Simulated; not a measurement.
# Hf2Zn4, PBE: a self-consistent calculation at fixed positions

Program: an electronic-structure code (development build), plane waves with its own PAW datasets. The cell is a known structure type with other elements put in, then strained and with its atoms displaced. It was generated, and needn't be a real material.

## Input

Lengths are in Å, energies in eV and positions fractional. Keys for the starting density, mixing and convergence are left out.

```yaml
crystal:
  lattice:
    - [-0.00957, 3.762929, 3.754693]
    - [3.652372, -0.029272, 3.774396]
    - [3.623256, 3.753515, -0.000156]
  atoms:
    - { symbol: Hf, position: [0.004329, 0.997268, 0.993909] }
    - { symbol: Hf, position: [0.251121, 0.250535, 0.250306] }
    - { symbol: Zn, position: [0.637557, 0.618103, 0.62691] }
    - { symbol: Zn, position: [0.123999, 0.629109, 0.623915] }
    - { symbol: Zn, position: [0.627702, 0.62972, 0.118903] }
    - { symbol: Zn, position: [0.62341, 0.115321, 0.625945] }
kpoints:
  mp_grid: { grid: [4, 4, 4], shift: [0.0, 0.5, 0.0] }
magnetization:
  spin_polarized: false
scf:
  occupations: { method: fermi_dirac }
  lower_state_search: "off"
hamiltonian:
  pseudopotentials: { kind: paw }
  xc: pbe
basis:
  ecutwfc: 420
```

## Result

- Free energy: -44720.0908 eV per cell, -7453.3485 eV per atom (its zero depends on the PAW datasets)
- Energy extrapolated to zero smearing: -44719.9855 eV per cell
- Valence electrons: 100
- k-points at the start of the run: 32
- Spin: not polarised

Electrons near each atom are the smooth valence density's integral over a sphere (radii in Å: Hf 1.40, Zn 1.40). The spheres may overlap, only waves up to 11 Å⁻¹ are summed, and the values aren't ionic charges.

| Atom | Electrons |
|---|---|
| Hf 1 | 23.91 |
| Hf 2 | 23.91 |
| Zn 3 | 11.45 |
| Zn 4 | 11.44 |
| Zn 5 | 11.44 |
| Zn 6 | 11.44 |

Long-wave Fourier components of the smooth valence density, as its integral over the cell times exp(-iG·r), in electrons:

| h k l | d, Å | Re | Im |
|---|---|---|---|
| 0 1 0 | 4.332 | 7.36 | -6.04 |
| 1 0 0 | 4.301 | 7.41 | -6.84 |
| 1 1 1 | 4.287 | 7.78 | 6.84 |
| 0 0 1 | 4.286 | 7.16 | -5.72 |
| 1 0 1 | 3.773 | -1.15 | 0.42 |
| 1 1 0 | 3.764 | -1.26 | 0.01 |
| 0 1 1 | 3.642 | -0.50 | 1.19 |
| 0 1 -1 | 2.672 | 31.8 | -0.17 |
| 2 1 1 | 2.658 | 31.7 | 1.15 |
| 1 -1 0 | 2.634 | 31.4 | -1.47 |
| 1 2 1 | 2.625 | 31.4 | -1.08 |
| 1 0 -1 | 2.611 | 31.2 | -1.07 |
| 1 1 2 | 2.607 | 31.1 | 1.46 |
| 1 -1 1 | 2.278 | 24.6 | -23.1 |

This state isn't known to be the ground state.
